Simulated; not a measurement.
# Si8Nd4Co8, PBEsol: a self-consistent calculation at fixed positions

Program: an electronic-structure code (development build), plane waves with its own PAW datasets. The cell is disordered. It was generated, and needn't be a real material.

## Input

Lengths are in Å, energies in eV and positions fractional. Keys for the starting density, mixing and convergence are left out.

```yaml
crystal:
  lattice:
    - [6.993249, 0.431715, -0.45633]
    - [0.203387, 7.358654, -0.466601]
    - [-1.480023, 1.346304, 6.781932]
  atoms:
    - { symbol: Si, position: [0.922924, 0.038312, 0.990296] }
    - { symbol: Si, position: [0.227666, 0.22386, 0.134541] }
    - { symbol: Si, position: [0.645217, 0.902574, 0.94462] }
    - { symbol: Si, position: [0.049015, 0.054809, 0.304346] }
    - { symbol: Si, position: [0.941662, 0.12777, 0.542963] }
    - { symbol: Si, position: [0.212931, 0.597764, 0.115144] }
    - { symbol: Si, position: [0.587226, 0.50763, 0.017667] }
    - { symbol: Si, position: [0.112326, 0.181574, 0.825569] }
    - { symbol: Nd, position: [0.744033, 0.819466, 0.601725] }
    - { symbol: Nd, position: [0.402693, 0.48245, 0.50594] }
    - { symbol: Nd, position: [0.632676, 0.148853, 0.211617] }
    - { symbol: Nd, position: [0.264809, 0.853419, 0.67394] }
    - { symbol: Co, position: [0.431754, 0.170295, 0.800355] }
    - { symbol: Co, position: [0.988413, 0.374526, 0.241085] }
    - { symbol: Co, position: [0.245131, 0.903337, 0.148648] }
    - { symbol: Co, position: [0.727755, 0.214846, 0.709363] }
    - { symbol: Co, position: [0.563267, 0.731781, 0.215982] }
    - { symbol: Co, position: [0.265547, 0.449163, 0.861701] }
    - { symbol: Co, position: [0.871428, 0.642707, 0.000535] }
    - { symbol: Co, position: [0.791447, 0.481869, 0.44089] }
kpoints:
  mp_grid: { grid: [3, 3, 3], shift: [0.5, 0.0, 0.5] }
magnetization:
  spin_polarized: false
scf:
  occupations: { method: fermi_dirac }
  lower_state_search: "off"
hamiltonian:
  pseudopotentials: { kind: paw }
  xc: pbesol
basis:
  ecutwfc: 420
```

## Result

- Free energy: -74649.8514 eV per cell, -3732.4926 eV per atom (its zero depends on the PAW datasets)
- Energy extrapolated to zero smearing: -74648.6207 eV per cell
- Valence electrons: 224
- k-points at the start of the run: 14
- Spin: not polarised

Electrons near each atom are the smooth valence density's integral over a sphere (radii in Å: Si 1.40, Nd 1.40, Co 1.39). The spheres may overlap, only waves up to 11 Å⁻¹ are summed, and the values aren't ionic charges.

| Atom | Electrons |
|---|---|
| Si 1 | 4.05 |
| Si 2 | 3.93 |
| Si 3 | 3.81 |
| Si 4 | 4.20 |
| Si 5 | 4.14 |
| Si 6 | 3.56 |
| Si 7 | 3.36 |
| Si 8 | 4.11 |
| Nd 9 | 11.66 |
| Nd 10 | 11.63 |
| Nd 11 | 11.81 |
| Nd 12 | 11.68 |
| Co 13 | 16.90 |
| Co 14 | 16.87 |
| Co 15 | 16.99 |
| Co 16 | 16.86 |
| Co 17 | 16.80 |
| Co 18 | 16.91 |
| Co 19 | 16.78 |
| Co 20 | 16.47 |

Long-wave Fourier components of the smooth valence density, as its integral over the cell times exp(-iG·r), in electrons:

| h k l | d, Å | Re | Im |
|---|---|---|---|
| 0 1 0 | 7.257 | -15.3 | -7.39 |
| 0 0 1 | 6.748 | 13.3 | -3.81 |
| 1 0 0 | 6.724 | -12.9 | 11.2 |
| 1 0 -1 | 5.590 | -5.25 | -7.41 |
| 0 1 1 | 5.370 | 27.5 | 17.2 |
| 1 1 0 | 5.288 | -11.3 | -12.2 |
| 1 -1 0 | 4.640 | -16.3 | -7.74 |
| 0 1 -1 | 4.602 | -13.9 | -2.65 |
| 1 -1 -1 | 4.469 | -9.57 | -14.5 |
| 1 1 -1 | 4.389 | 27.5 | 7.38 |
| 1 0 1 | 4.220 | 13.8 | -35.9 |
| 1 1 1 | 3.968 | -70.9 | 16.8 |
| 0 2 0 | 3.629 | -5.96 | 6.33 |
| 0 2 1 | 3.422 | 4.75 | -25.4 |

This state isn't known to be the ground state.
